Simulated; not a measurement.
# Al2O4Cu2, r2SCAN: a self-consistent calculation at fixed positions

Program: an electronic-structure code (development build), plane waves with its own PAW datasets. The cell matches entry 1537362 of the Crystallography Open Database, at 0.966 times its volume per atom.

## Input

Lengths are in Å, energies in eV and positions fractional. Keys for the starting density, mixing and convergence are left out.

```yaml
crystal:
  lattice:
    - [10.96904781, 2.74506426, 0.0]
    - [0.68696541, -2.74506426, 0.0]
    - [5.1410412, 1.28657002, 2.42488963]
  atoms:
    - { symbol: Al, position: [0.0, 0.5, 0.5] }
    - { symbol: Al, position: [0.5, 0.0, 0.5] }
    - { symbol: O, position: [0.12, 0.0, 0.12] }
    - { symbol: O, position: [0.62, 0.5, 0.12] }
    - { symbol: O, position: [0.38, 0.5, 0.88] }
    - { symbol: O, position: [0.88, 0.0, 0.88] }
    - { symbol: Cu, position: [0.0, 0.0, 0.0] }
    - { symbol: Cu, position: [0.5, 0.5, 0.0] }
kpoints:
  mp_grid: { grid: [4, 6, 7], shift: [0.5, 0.5, 0.5] }
magnetization:
  spin_polarized: true
scf:
  occupations: { method: fermi_dirac }
hamiltonian:
  pseudopotentials: { kind: paw }
  xc: r2scan
basis:
  ecutwfc: 500
```

## Result

- Free energy: -16623.3998 eV per cell, -2077.9250 eV per atom (its zero depends on the PAW datasets)
- Energy extrapolated to zero smearing: -16623.3998 eV per cell
- Valence electrons: 68
- k-points at the start of the run: 42
- Spin: collinear, with every site's spin moment under 0.01 μB

Electrons near each atom are the smooth valence density's integral over a sphere (radii in Å: Al 1.40, O 0.95, Cu 1.40). The spheres may overlap, only waves up to 11 Å⁻¹ are summed, and the values aren't ionic charges.

| Atom | Electrons |
|---|---|
| Al 1 | 5.15 |
| Al 2 | 5.15 |
| O 3 | 5.97 |
| O 4 | 5.97 |
| O 5 | 5.97 |
| O 6 | 5.97 |
| Cu 7 | 18.45 |
| Cu 8 | 18.45 |

Long-wave Fourier components of the smooth valence density, as its integral over the cell times exp(-iG·r), in electrons:

| h k l | d, Å | Re | Im |
|---|---|---|---|
| 2 0 1 | 5.594 | 16.9 | 0.00 |
| 4 0 2 | 2.797 | 25.8 | 0.00 |
| 1 1 0 | 2.425 | 37.1 | 0.00 |
| 1 -1 0 | 2.425 | 37.1 | 0.00 |
| 0 0 1 | 2.425 | 37.1 | 0.00 |
| 1 1 1 | 2.352 | 26.6 | 0.00 |
| 1 -1 1 | 2.352 | 26.6 | 0.00 |
| 2 0 0 | 2.352 | 26.6 | 0.00 |
| 3 1 1 | 2.116 | 10.5 | 0.00 |
| 3 -1 1 | 2.116 | 10.5 | 0.00 |
| 2 0 2 | 2.116 | 10.5 | 0.00 |
| 3 -1 2 | 1.979 | 12.9 | 0.00 |
| 3 1 2 | 1.979 | 12.9 | 0.00 |
| 4 0 1 | 1.979 | 12.9 | 0.00 |

This state isn't known to be the ground state.
